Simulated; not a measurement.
# Bi4Ni4O12, PBE +U: a self-consistent calculation at fixed positions

Program: an electronic-structure code (development build), plane waves with its own PAW datasets. The cell is a known structure type with other elements put in, at an estimated volume. It was generated, and needn't be a real material.

## Input

Lengths are in Å, energies in eV and positions fractional. Keys for the starting density, mixing and convergence are left out.

```yaml
crystal:
  lattice:
    - [0.0, 9.55787036, 0.0]
    - [5.51824014, 0.0, 0.0]
    - [-2.75912007, 1.59297476, 4.57707518]
  atoms:
    - { symbol: Bi, position: [0.0, 0.0, 0.0] }
    - { symbol: Bi, position: [0.5, 0.5, 0.0] }
    - { symbol: Bi, position: [0.25, 0.25, 0.5] }
    - { symbol: Bi, position: [0.75, 0.75, 0.5] }
    - { symbol: Ni, position: [0.38958, 0.83126, 0.66252], spin: 2.0 }
    - { symbol: Ni, position: [0.88958, 0.33126, 0.66252], spin: 2.0 }
    - { symbol: Ni, position: [0.13958, 0.58126, 0.16252], spin: -2.0 }
    - { symbol: Ni, position: [0.63958, 0.08126, 0.16252], spin: -2.0 }
    - { symbol: O, position: [0.032355, 0.367835, 0.85837] }
    - { symbol: O, position: [0.532355, 0.867835, 0.85837] }
    - { symbol: O, position: [0.238555, 0.696735, 0.85837] }
    - { symbol: O, position: [0.738555, 0.196735, 0.85837] }
    - { symbol: O, position: [0.299905, 0.222985, 0.85837] }
    - { symbol: O, position: [0.799905, 0.722985, 0.85837] }
    - { symbol: O, position: [0.049905, 0.385385, 0.35837] }
    - { symbol: O, position: [0.549905, 0.885385, 0.35837] }
    - { symbol: O, position: [0.282355, 0.740535, 0.35837] }
    - { symbol: O, position: [0.782355, 0.240535, 0.35837] }
    - { symbol: O, position: [0.488555, 0.411635, 0.35837] }
    - { symbol: O, position: [0.988555, 0.911635, 0.35837] }
kpoints:
  mp_grid: { grid: [2, 4, 4], shift: [0.0, 0.0, 0.5] }
magnetization:
  spin_polarized: true
scf:
  occupations: { method: fermi_dirac }
hamiltonian:
  pseudopotentials: { kind: paw }
  xc: pbe
  hubbard:
    projectors: all-electron-ortho-atomic
    sites: [{ species: Ni, l: d, u: 7.65, j: 0.58 }]
basis:
  ecutwfc: 420
```

## Result

- Free energy: -79734.4206 eV per cell, -3986.7210 eV per atom (its zero depends on the PAW datasets)
- Energy extrapolated to zero smearing: -79734.2611 eV per cell
- Valence electrons: 204
- k-points at the start of the run: 16
- Spin: collinear

Electrons near each atom are the smooth valence density's integral over a sphere (radii in Å: Bi 1.40, Ni 1.38, O 0.95). The spheres may overlap, only waves up to 11 Å⁻¹ are summed, and the values aren't ionic charges. The spin moments are the program's own, from other spheres that don't overlap.

| Atom | Electrons | Spin moment, μB |
|---|---|---|
| Bi 1 | 12.67 | 0.01 |
| Bi 2 | 12.67 | 0.01 |
| Bi 3 | 12.67 | 0.01 |
| Bi 4 | 12.67 | 0.01 |
| Ni 5 | 18.04 | -1.52 |
| Ni 6 | 18.04 | -1.52 |
| Ni 7 | 18.04 | -1.52 |
| Ni 8 | 18.04 | -1.52 |
| O 9 | 5.64 | 0.17 |
| O 10 | 5.64 | 0.17 |
| O 11 | 5.64 | 0.17 |
| O 12 | 5.64 | 0.17 |
| O 13 | 5.64 | 0.16 |
| O 14 | 5.64 | 0.16 |
| O 15 | 5.64 | 0.16 |
| O 16 | 5.64 | 0.16 |
| O 17 | 5.64 | 0.17 |
| O 18 | 5.64 | 0.17 |
| O 19 | 5.64 | 0.17 |
| O 20 | 5.64 | 0.17 |

Long-wave Fourier components of the smooth valence density, as the integral over the cell of the density times exp(-iG·r), in electrons:

| h k l | d, Å | Re | Im |
|---|---|---|---|
| 1 1 -1 | 3.922 | -28.2 | 34.5 |
| 1 -1 0 | 3.922 | -28.2 | 34.5 |
| 2 0 1 | 3.922 | -28.2 | -34.5 |
| 2 0 -1 | 2.788 | 58.6 | -22.6 |
| 1 1 1 | 2.788 | 58.6 | 22.6 |
| 1 -1 2 | 2.788 | 58.6 | 22.6 |
| 0 2 -1 | 2.759 | 61.3 | 0.00 |
| 3 1 0 | 2.759 | 61.3 | 0.00 |
| 3 -1 1 | 2.759 | 61.3 | 0.00 |
| 3 1 -1 | 2.363 | -16.5 | -13.3 |
| 3 -1 0 | 2.363 | 16.5 | 13.3 |
| 0 2 0 | 2.363 | -16.5 | 13.3 |
| 0 2 -2 | 2.363 | 16.5 | 13.3 |
| 3 1 1 | 2.363 | 16.5 | -13.3 |

This state isn't known to be the ground state.
